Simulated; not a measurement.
# Fe4P2O10, PBEsol: a self-consistent calculation at fixed positions

Program: an electronic-structure code (development build), plane waves with its own PAW datasets. The cell matches entry 1545076 of the Crystallography Open Database, at 1.009 times its volume per atom.

## Input

Lengths are in Å, energies in eV and positions fractional. Keys for the starting density, mixing and convergence are left out.

```yaml
crystal:
  lattice:
    - [-2.67911492, 2.67911492, 6.26161673]
    - [2.67911492, -2.67911492, 6.26161673]
    - [2.67911492, 2.67911492, -6.26161673]
  atoms:
    - { symbol: Fe, position: [0.5, 0.5, 0.0] }
    - { symbol: Fe, position: [0.5, 0.0, 0.0] }
    - { symbol: Fe, position: [0.0, 0.5, 0.5] }
    - { symbol: Fe, position: [0.5, 0.5, 0.5] }
    - { symbol: P, position: [0.875, 0.125, 0.75] }
    - { symbol: P, position: [0.125, 0.875, 0.25] }
    - { symbol: O, position: [0.2963, 0.8077, 0.4886] }
    - { symbol: O, position: [0.8077, 0.8191, 0.5114] }
    - { symbol: O, position: [0.8191, 0.8077, 0.0114] }
    - { symbol: O, position: [0.8077, 0.2963, 0.9886] }
    - { symbol: O, position: [0.7037, 0.1923, 0.5114] }
    - { symbol: O, position: [0.1923, 0.7037, 0.0114] }
    - { symbol: O, position: [0.1809, 0.1923, 0.9886] }
    - { symbol: O, position: [0.1923, 0.1809, 0.4886] }
    - { symbol: O, position: [0.625, 0.375, 0.25] }
    - { symbol: O, position: [0.375, 0.625, 0.75] }
kpoints:
  mp_grid: { grid: [4, 4, 5], shift: [0.0, 0.0, 0.0] }
magnetization:
  spin_polarized: false
scf:
  occupations: { method: gaussian, width: 0.2276 }
  lower_state_search: "off"
hamiltonian:
  pseudopotentials: { kind: paw }
  xc: pbesol
basis:
  ecutwfc: 420
```

## Result

- Free energy: -24880.8869 eV per cell, -1555.0554 eV per atom (its zero depends on the PAW datasets)
- Energy extrapolated to zero smearing: -24880.7327 eV per cell
- Valence electrons: 134
- k-points at the start of the run: 27
- Spin: not polarised

Electrons near each atom are the smooth valence density's integral over a sphere (radii in Å: Fe 1.40, P 1.39, O 0.95). The spheres may overlap, only waves up to 11 Å⁻¹ are summed, and the values aren't ionic charges.

| Atom | Electrons |
|---|---|
| Fe 1 | 15.82 |
| Fe 2 | 15.82 |
| Fe 3 | 15.82 |
| Fe 4 | 15.82 |
| P 5 | 9.86 |
| P 6 | 9.86 |
| O 7 | 5.87 |
| O 8 | 5.87 |
| O 9 | 5.87 |
| O 10 | 5.87 |
| O 11 | 5.87 |
| O 12 | 5.87 |
| O 13 | 5.87 |
| O 14 | 5.87 |
| O 15 | 5.55 |
| O 16 | 5.55 |

Long-wave Fourier components of the smooth valence density, as its integral over the cell times exp(-iG·r), in electrons:

| h k l | d, Å | Re | Im |
|---|---|---|---|
| 0 1 0 | 4.926 | -21.7 | 0.00 |
| 0 1 -1 | 4.926 | 21.7 | 0.00 |
| 1 0 0 | 4.926 | -21.7 | 0.00 |
| 1 0 -1 | 4.926 | -21.7 | 0.00 |
| 1 2 -2 | 3.293 | -35.6 | 0.00 |
| 1 2 -1 | 3.293 | -35.6 | 0.00 |
| 2 1 -1 | 3.293 | 35.6 | 0.00 |
| 2 1 -2 | 3.293 | -35.6 | 0.00 |
| 0 2 -1 | 3.242 | -14.5 | 0.00 |
| 1 1 0 | 3.242 | 14.5 | 0.00 |
| 1 1 -2 | 3.242 | -14.5 | 0.00 |
| 2 0 -1 | 3.242 | 14.5 | 0.00 |
| 2 2 -2 | 3.131 | 38.1 | 0.00 |
| 1 -1 1 | 2.679 | -10.5 | 0.00 |

This state isn't known to be the ground state.
